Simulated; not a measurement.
# Rh2CoSi2, r2SCAN: a self-consistent calculation at fixed positions

Program: an electronic-structure code (development build), plane waves with its own PAW datasets. The cell is a known structure type with other elements put in, at an estimated volume. It was generated, and needn't be a real material.

## Input

Lengths are in Å, energies in eV and positions fractional. Keys for the starting density, mixing and convergence are left out.

```yaml
crystal:
  lattice:
    - [0.0, 3.76119, 0.0]
    - [3.76119, 0.0, 0.0]
    - [1.880595, 1.880595, -4.627862]
  atoms:
    - { symbol: Rh, position: [0.75, 0.25, 0.5] }
    - { symbol: Rh, position: [0.25, 0.75, 0.5] }
    - { symbol: Co, position: [0.0, 0.0, 0.0] }
    - { symbol: Si, position: [0.375, 0.375, 0.25] }
    - { symbol: Si, position: [0.625, 0.625, 0.75] }
kpoints:
  mp_grid: { grid: [5, 5, 4], shift: [0.0, 0.0, 0.0] }
magnetization:
  spin_polarized: false
scf:
  occupations: { method: fermi_dirac }
  lower_state_search: "off"
hamiltonian:
  pseudopotentials: { kind: paw }
  xc: r2scan
basis:
  ecutwfc: 500
```

## Result

- Free energy: -19240.2307 eV per cell, -3848.0461 eV per atom (its zero depends on the PAW datasets)
- Energy extrapolated to zero smearing: -19240.1409 eV per cell
- Valence electrons: 59
- k-points at the start of the run: 33
- Spin: not polarised

Electrons near each atom are the smooth valence density's integral over a sphere (radii in Å: Rh 1.40, Co 1.39, Si 1.40). The spheres may overlap, only waves up to 11 Å⁻¹ are summed, and the values aren't ionic charges.

| Atom | Electrons |
|---|---|
| Rh 1 | 17.19 |
| Rh 2 | 17.19 |
| Co 3 | 16.26 |
| Si 4 | 4.63 |
| Si 5 | 4.63 |

Long-wave Fourier components of the smooth valence density, as its integral over the cell times exp(-iG·r), in electrons:

| h k l | d, Å | Re | Im |
|---|---|---|---|
| 0 0 1 | 4.628 | -12.9 | 0.00 |
| 0 1 0 | 3.485 | 11.3 | 0.00 |
| 0 1 1 | 3.485 | 11.3 | 0.00 |
| 1 0 0 | 3.485 | 11.3 | 0.00 |
| 1 0 1 | 3.485 | 11.3 | 0.00 |
| 1 1 1 | 2.660 | -6.00 | 0.00 |
| 1 -1 0 | 2.660 | -6.00 | 0.00 |
| 0 1 2 | 2.385 | 11.7 | 0.00 |
| 0 1 -1 | 2.385 | 11.7 | 0.00 |
| 1 0 2 | 2.385 | 11.7 | 0.00 |
| 1 0 -1 | 2.385 | 11.7 | 0.00 |
| 0 0 2 | 2.314 | 26.5 | 0.00 |
| 1 1 0 | 2.306 | 27.0 | 0.00 |
| 1 1 2 | 2.306 | 27.0 | 0.00 |

This state isn't known to be the ground state.
